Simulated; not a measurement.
# Pd2LaSi2, a composed functional: a self-consistent calculation at fixed positions

Program: an electronic-structure code (development build), plane waves with its own PAW datasets. The cell is a known structure type with other elements put in, at an estimated volume. It was generated, and needn't be a real material.

## Input

Lengths are in Å, energies in eV and positions fractional. Keys for the starting density, mixing and convergence are left out.

```yaml
crystal:
  lattice:
    - [0.0, 4.2737944, 0.0]
    - [4.2737944, 0.0, 0.0]
    - [2.1368967, 2.1368967, -5.00952092]
  atoms:
    - { symbol: Pd, position: [0.75, 0.25, 0.5], spin: 1.0 }
    - { symbol: Pd, position: [0.25, 0.75, 0.5], spin: 1.0 }
    - { symbol: La, position: [0.0, 0.0, 0.0] }
    - { symbol: Si, position: [0.375, 0.375, 0.25] }
    - { symbol: Si, position: [0.625, 0.625, 0.75] }
kpoints:
  mp_grid: { grid: [3, 3, 2], shift: [0, 0, 0] }
magnetization:
  spin_polarized: true
scf:
  occupations: { method: fermi_dirac }
hamiltonian:
  pseudopotentials: { kind: paw }
  xc: { preset: r2scan0, exx: 0.215 }
basis:
  ecutwfc: 500
```

## Result

The hybrid ran on the mesh above. Its free energy and density were then corrected to a 5×5×4 mesh, by adding the change that an r2SCAN run showed between the two meshes.

- Free energy: -21517.0735 eV per cell, -4303.4147 eV per atom (its zero depends on the PAW datasets)
- Valence electrons: 55
- k-points at the start of the run: 8
- Spin: collinear, with every site's spin moment under 0.01 μB

Electrons near each atom are the smooth valence density's integral over a sphere (radii in Å: Pd 1.40, La 1.40, Si 1.40). The spheres may overlap, only waves up to 11 Å⁻¹ are summed, and the values aren't ionic charges.

| Atom | Electrons |
|---|---|
| Pd 1 | 17.58 |
| Pd 2 | 17.58 |
| La 3 | 8.14 |
| Si 4 | 3.55 |
| Si 5 | 3.55 |

Long-wave Fourier components of the smooth valence density, as its integral over the cell times exp(-iG·r), in electrons:

| h k l | d, Å | Re | Im |
|---|---|---|---|
| 0 0 1 | 5.010 | -23.2 | 0.00 |
| 0 1 0 | 3.931 | 3.07 | 0.00 |
| 1 0 0 | 3.931 | 3.07 | 0.00 |
| 1 0 1 | 3.931 | 3.07 | 0.00 |
| 0 1 1 | 3.931 | 3.07 | 0.00 |
| 1 1 1 | 3.022 | -17.4 | 0.00 |
| 1 -1 0 | 3.022 | -17.4 | 0.00 |
| 0 1 -1 | 2.631 | 3.95 | 0.00 |
| 1 0 -1 | 2.631 | 3.95 | 0.00 |
| 0 1 2 | 2.631 | 3.94 | 0.00 |
| 1 0 2 | 2.631 | 3.94 | 0.00 |
| 1 1 0 | 2.588 | 23.4 | 0.00 |
| 1 1 2 | 2.588 | 23.4 | 0.00 |
| 1 -1 1 | 2.588 | 23.4 | 0.00 |

This state isn't known to be the ground state.
